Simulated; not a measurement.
# Zr6Al2Fe, PBE: a self-consistent calculation at fixed positions

Program: an electronic-structure code (development build), plane waves with its own PAW datasets. The cell is strained, with displaced atoms. It was generated, and needn't be a real material.

## Input

Lengths are in Å, energies in eV and positions fractional. Keys for the starting density, mixing and convergence are left out.

```yaml
crystal:
  lattice:
    - [8.092609, 0.072689, -0.023594]
    - [-3.983354, 7.001223, 0.060679]
    - [-0.010009, 0.023946, 3.321995]
  atoms:
    - { symbol: Zr, position: [0.254297, 0.001633, 0.496573] }
    - { symbol: Zr, position: [0.742794, 0.746364, 0.509091] }
    - { symbol: Zr, position: [0.000442, 0.251979, 0.491479] }
    - { symbol: Al, position: [0.330832, 0.666024, 0.49036] }
    - { symbol: Al, position: [0.669158, 0.336151, 0.496378] }
    - { symbol: Fe, position: [0.99477, 0.992492, 0.004948] }
    - { symbol: Zr, position: [0.603535, 0.002678, 0.99915] }
    - { symbol: Zr, position: [0.398608, 0.399461, 0.001189] }
    - { symbol: Zr, position: [0.010386, 0.608921, 0.001399] }
kpoints:
  mp_grid: { grid: [3, 3, 5], shift: [0.5, 0.5, 0.0] }
magnetization:
  spin_polarized: false
scf:
  occupations: { method: fermi_dirac }
  lower_state_search: "off"
hamiltonian:
  pseudopotentials: { kind: paw }
  xc: pbe
basis:
  ecutwfc: 420
```

## Result

- Free energy: -30661.2243 eV per cell, -3406.8027 eV per atom (its zero depends on the PAW datasets)
- Energy extrapolated to zero smearing: -30661.0449 eV per cell
- Valence electrons: 94
- k-points at the start of the run: 23
- Spin: not polarised

Electrons near each atom are the smooth valence density's integral over a sphere (radii in Å: Zr 1.40, Al 1.40, Fe 1.40). The spheres may overlap, only waves up to 11 Å⁻¹ are summed, and the values aren't ionic charges.

| Atom | Electrons |
|---|---|
| Zr 1 | 10.05 |
| Zr 2 | 10.06 |
| Zr 3 | 10.04 |
| Al 4 | 2.17 |
| Al 5 | 2.13 |
| Fe 6 | 15.91 |
| Zr 7 | 9.96 |
| Zr 8 | 9.96 |
| Zr 9 | 9.96 |

Long-wave Fourier components of the smooth valence density, as its integral over the cell times exp(-iG·r), in electrons:

| h k l | d, Å | Re | Im |
|---|---|---|---|
| 1 0 0 | 7.070 | 16.1 | -0.11 |
| 0 1 0 | 7.036 | 16.6 | 0.88 |
| 1 -1 0 | 6.961 | 16.3 | 0.18 |
| 1 1 0 | 4.090 | -2.22 | 2.60 |
| 2 -1 0 | 4.046 | -3.51 | -0.11 |
| 1 -2 0 | 4.027 | -2.92 | 0.10 |
| 2 0 0 | 3.535 | 15.4 | -0.45 |
| 0 2 0 | 3.518 | 15.1 | 0.48 |
| 2 -2 0 | 3.480 | 15.9 | 0.06 |
| 0 0 1 | 3.322 | 10.4 | -0.65 |
| 0 1 1 | 3.020 | 2.36 | 0.39 |
| 1 -1 -1 | 3.012 | 2.55 | -0.17 |
| 1 0 1 | 3.009 | 2.54 | -0.62 |
| 1 0 -1 | 3.004 | 3.59 | 0.79 |

This state isn't known to be the ground state.
